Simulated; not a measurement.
# CaCd2, r2SCAN: a self-consistent calculation at fixed positions

Program: an electronic-structure code (development build), plane waves with its own PAW datasets. The cell is a slab in vacuum. It was generated, and needn't be a real material.

## Input

Lengths are in Å, energies in eV and positions fractional. Keys for the starting density, mixing and convergence are left out.

```yaml
crystal:
  lattice:
    - [6.53591, 0.0, 0.0]
    - [-0.023737, 5.967168, 0.0]
    - [0.0, 0.0, 14.387161]
  atoms:
    - { symbol: Ca, position: [0.250817, 0.999131, 0.076885] }
    - { symbol: Cd, position: [0.596454, 0.23559, 0.070381] }
    - { symbol: Cd, position: [0.902281, 0.739996, 0.067898] }
kpoints:
  mp_grid: { grid: [3, 3, 1], shift: [0.0, 0.5, 0.0] }
magnetization:
  spin_polarized: false
scf:
  occupations: { method: fermi_dirac }
  lower_state_search: "off"
hamiltonian:
  pseudopotentials: { kind: paw }
  xc: r2scan
basis:
  ecutwfc: 500
```

## Result

- Free energy: -18354.5137 eV per cell, -6118.1712 eV per atom (its zero depends on the PAW datasets)
- Energy extrapolated to zero smearing: -18354.4507 eV per cell
- Valence electrons: 50
- k-points at the start of the run: 5
- Spin: not polarised

Electrons near each atom are the smooth valence density's integral over a sphere (radii in Å: Ca 1.40, Cd 1.40). The spheres may overlap, only waves up to 11 Å⁻¹ are summed, and the values aren't ionic charges.

| Atom | Electrons |
|---|---|
| Ca 1 | 8.38 |
| Cd 2 | 18.69 |
| Cd 3 | 18.67 |

Long-wave Fourier components of the smooth valence density, as its integral over the cell times exp(-iG·r), in electrons:

| h k l | d, Å | Re | Im |
|---|---|---|---|
| 0 0 1 | 14.387 | 44.1 | -21.0 |
| 0 0 2 | 7.194 | 28.9 | -35.5 |
| 1 0 0 | 6.536 | -0.13 | 12.6 |
| 0 1 0 | 5.967 | 8.38 | 0.08 |
| 1 0 1 | 5.951 | 4.88 | 11.7 |
| 1 0 -1 | 5.951 | -4.91 | 11.2 |
| 0 1 1 | 5.512 | 7.07 | -3.61 |
| 0 1 -1 | 5.512 | 7.50 | 3.99 |
| 1 0 2 | 4.837 | 8.88 | 8.60 |
| 1 0 -2 | 4.837 | -8.37 | 7.85 |
| 0 0 3 | 4.796 | 9.89 | -40.2 |
| 0 1 2 | 4.593 | 4.16 | -5.93 |
| 0 1 -2 | 4.593 | 4.70 | 6.82 |
| 1 -1 0 | 4.415 | -2.00 | -33.4 |

This state isn't known to be the ground state.
